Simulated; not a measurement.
# Sr6Ga2N6, PBE: a self-consistent calculation at fixed positions

Program: an electronic-structure code (development build), plane waves with its own PAW datasets. The cell is disordered. It was generated, and needn't be a real material.

## Input

Lengths are in Å, energies in eV and positions fractional. Keys for the starting density, mixing and convergence are left out.

```yaml
crystal:
  lattice:
    - [6.621461, 0.039598, -0.307296]
    - [-0.860878, 6.614633, 1.069565]
    - [0.767565, -0.597027, 6.075899]
  atoms:
    - { symbol: Sr, position: [0.936567, 0.357255, 0.550936] }
    - { symbol: Sr, position: [0.281972, 0.750147, 0.576993] }
    - { symbol: Sr, position: [0.242295, 0.103525, 0.92063] }
    - { symbol: Sr, position: [0.739993, 0.946574, 0.845529] }
    - { symbol: Sr, position: [0.913374, 0.925714, 0.330763] }
    - { symbol: Sr, position: [0.956125, 0.508742, 0.040003] }
    - { symbol: Ga, position: [0.596526, 0.219536, 0.145544] }
    - { symbol: Ga, position: [0.425086, 0.556155, 0.149992] }
    - { symbol: "N", position: [0.641821, 0.665784, 0.518917] }
    - { symbol: "N", position: [0.629252, 0.44943, 0.361957] }
    - { symbol: "N", position: [0.317175, 0.319054, 0.558478] }
    - { symbol: "N", position: [0.399802, 0.458235, 0.792172] }
    - { symbol: "N", position: [0.46709, 0.110398, 0.559723] }
    - { symbol: "N", position: [0.22211, 0.774148, 0.170112] }
kpoints:
  mp_grid: { grid: [3, 3, 3], shift: [0.5, 0.5, 0.5] }
magnetization:
  spin_polarized: false
scf:
  occupations: { method: fermi_dirac }
  lower_state_search: "off"
hamiltonian:
  pseudopotentials: { kind: paw }
  xc: pbe
basis:
  ecutwfc: 420
```

## Result

- Free energy: -31125.2009 eV per cell, -2223.2286 eV per atom (its zero depends on the PAW datasets)
- Energy extrapolated to zero smearing: -31125.0625 eV per cell
- Valence electrons: 116
- k-points at the start of the run: 14
- Spin: not polarised

Electrons near each atom are the smooth valence density's integral over a sphere (radii in Å: Sr 1.40, Ga 1.40, N 1.02). The spheres may overlap, only waves up to 11 Å⁻¹ are summed, and the values aren't ionic charges.

| Atom | Electrons |
|---|---|
| Sr 1 | 8.18 |
| Sr 2 | 8.21 |
| Sr 3 | 8.24 |
| Sr 4 | 8.15 |
| Sr 5 | 8.20 |
| Sr 6 | 8.19 |
| Ga 7 | 12.05 |
| Ga 8 | 12.02 |
| N 9 | 4.51 |
| N 10 | 4.63 |
| N 11 | 4.48 |
| N 12 | 4.49 |
| N 13 | 4.51 |
| N 14 | 4.65 |

Long-wave Fourier components of the smooth valence density, as the integral over the cell of the density times exp(-iG·r), in electrons:

| h k l | d, Å | Re | Im |
|---|---|---|---|
| 0 1 0 | 6.689 | -9.41 | -5.11 |
| 1 0 0 | 6.550 | -15.3 | -2.70 |
| 0 0 1 | 6.125 | 2.09 | -10.3 |
| 1 -1 0 | 5.026 | 0.80 | -1.76 |
| 1 0 1 | 4.676 | 4.06 | 3.54 |
| 0 1 1 | 4.649 | 2.51 | 4.51 |
| 1 1 0 | 4.397 | 13.1 | 10.7 |
| 0 1 -1 | 4.396 | -1.14 | -11.9 |
| 1 0 -1 | 4.295 | -9.16 | -6.46 |
| 1 -1 1 | 3.929 | -9.48 | -0.23 |
| 1 -1 -1 | 3.842 | 6.25 | -4.35 |
| 1 1 1 | 3.742 | 7.99 | -10.7 |
| 1 1 -1 | 3.423 | -4.85 | 27.8 |
| 0 2 0 | 3.344 | 4.65 | -1.95 |

This state isn't known to be the ground state.
